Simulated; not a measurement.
# SrAg2As2, a composed functional: a self-consistent calculation at fixed positions

Program: an electronic-structure code (development build), plane waves with its own PAW datasets. The cell is a known structure type with other elements put in, then strained and with its atoms displaced. It was generated, and needn't be a real material.

## Input

Lengths are in Å, energies in eV and positions fractional. Keys for the starting density, mixing and convergence are left out.

```yaml
crystal:
  lattice:
    - [-0.044048, 4.397064, 0.001872]
    - [4.455744, -0.044048, -0.020536]
    - [2.230092, 2.174297, -5.3084]
  atoms:
    - { symbol: Sr, position: [0.99378, 0.062546, 0.99295] }
    - { symbol: Ag, position: [0.777377, 0.20764, 0.559313] }
    - { symbol: Ag, position: [0.266972, 0.739906, 0.463467] }
    - { symbol: As, position: [0.359227, 0.331163, 0.2357] }
    - { symbol: As, position: [0.626783, 0.588736, 0.800154] }
kpoints:
  mp_grid: { grid: [5, 5, 4], shift: [0.0, 0.5, 0.5] }
magnetization:
  spin_polarized: false
scf:
  occupations: { method: fermi_dirac }
  lower_state_search: "off"
hamiltonian:
  pseudopotentials: { kind: paw }
  xc: { exchange: r2scan, correlation: pbesol }
basis:
  ecutwfc: 500
```

## Result

- Free energy: -28529.0853 eV per cell, -5705.8171 eV per atom (its zero depends on the PAW datasets)
- Energy extrapolated to zero smearing: -28529.0748 eV per cell
- Valence electrons: 78
- k-points at the start of the run: 50
- Spin: not polarised

Electrons near each atom are the smooth valence density's integral over a sphere (radii in Å: Sr 1.40, Ag 1.40, As 1.40). The spheres may overlap, only waves up to 11 Å⁻¹ are summed, and the values aren't ionic charges.

| Atom | Electrons |
|---|---|
| Sr 1 | 8.09 |
| Ag 2 | 18.24 |
| Ag 3 | 18.21 |
| As 4 | 14.44 |
| As 5 | 14.38 |

Long-wave Fourier components of the smooth valence density, as its integral over the cell times exp(-iG·r), in electrons:

| h k l | d, Å | Re | Im |
|---|---|---|---|
| 0 0 1 | 5.299 | -18.8 | 1.99 |
| 0 1 1 | 4.120 | -8.25 | -4.44 |
| 0 1 0 | 4.093 | -7.21 | -6.04 |
| 1 0 0 | 4.062 | -8.71 | -0.58 |
| 1 0 1 | 4.060 | -24.0 | 4.01 |
| 1 -1 0 | 3.161 | -0.06 | 5.58 |
| 1 1 1 | 3.099 | -1.27 | 3.30 |
| 0 1 2 | 2.780 | -0.78 | -1.35 |
| 0 1 -1 | 2.756 | 4.93 | -0.06 |
| 1 0 -1 | 2.755 | 21.7 | 1.32 |
| 1 0 2 | 2.753 | 23.6 | -4.51 |
| 1 -1 -1 | 2.723 | 29.5 | -4.10 |
| 1 -1 1 | 2.706 | 27.4 | -7.30 |
| 1 1 2 | 2.682 | 32.2 | -2.77 |

This state isn't known to be the ground state.
